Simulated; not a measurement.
# Ag2InY, PBE: a self-consistent calculation at fixed positions

Program: an electronic-structure code (development build), plane waves with its own PAW datasets. The cell is a known structure type with other elements put in, at an estimated volume. It was generated, and needn't be a real material.

## Input

Lengths are in Å, energies in eV and positions fractional. Keys for the starting density, mixing and convergence are left out.

```yaml
crystal:
  lattice:
    - [0.0, 3.54143, 3.54143]
    - [3.54143, 0.0, 3.54143]
    - [3.54143, 3.54143, 0.0]
  atoms:
    - { symbol: Ag, position: [0.25, 0.25, 0.25] }
    - { symbol: Ag, position: [0.75, 0.75, 0.75] }
    - { symbol: In, position: [0.0, 0.0, 0.0] }
    - { symbol: "Y", position: [0.5, 0.5, 0.5] }
kpoints:
  mp_grid: { grid: [5, 5, 5], shift: [0.0, 0.0, 0.0] }
magnetization:
  spin_polarized: false
scf:
  occupations: { method: fermi_dirac }
  lower_state_search: "off"
hamiltonian:
  pseudopotentials: { kind: paw }
  xc: pbe
basis:
  ecutwfc: 420
```

## Result

- Free energy: -24629.1706 eV per cell, -6157.2927 eV per atom (its zero depends on the PAW datasets)
- Energy extrapolated to zero smearing: -24629.1467 eV per cell
- Valence electrons: 62
- k-points at the start of the run: 10
- Spin: not polarised

Electrons near each atom are the smooth valence density's integral over a sphere (radii in Å: Ag 1.40, In 1.40, Y 1.40). The spheres may overlap, only waves up to 11 Å⁻¹ are summed, and the values aren't ionic charges.

| Atom | Electrons |
|---|---|
| Ag 1 | 18.08 |
| Ag 2 | 18.08 |
| In 3 | 11.42 |
| Y 4 | 8.83 |

Long-wave Fourier components of the smooth valence density, as the integral over the cell of the density times exp(-iG·r), in electrons:

| h k l | d, Å | Re | Im |
|---|---|---|---|
| 0 1 0 | 4.089 | 2.47 | 0.00 |
| 1 0 0 | 4.089 | 2.47 | 0.00 |
| 1 1 1 | 4.089 | 2.47 | 0.00 |
| 0 0 1 | 4.089 | 2.47 | 0.00 |
| 1 1 0 | 3.541 | -13.3 | 0.00 |
| 0 1 1 | 3.541 | -13.3 | 0.00 |
| 1 0 1 | 3.541 | -13.3 | 0.00 |
| 1 -1 0 | 2.504 | 32.0 | 0.00 |
| 1 2 1 | 2.504 | 32.0 | 0.00 |
| 2 1 1 | 2.504 | 32.0 | 0.00 |
| 0 1 -1 | 2.504 | 32.0 | 0.00 |
| 1 0 -1 | 2.504 | 32.0 | 0.00 |
| 1 1 2 | 2.504 | 32.0 | 0.00 |
| 1 2 0 | 2.136 | 1.94 | 0.00 |

This state isn't known to be the ground state.
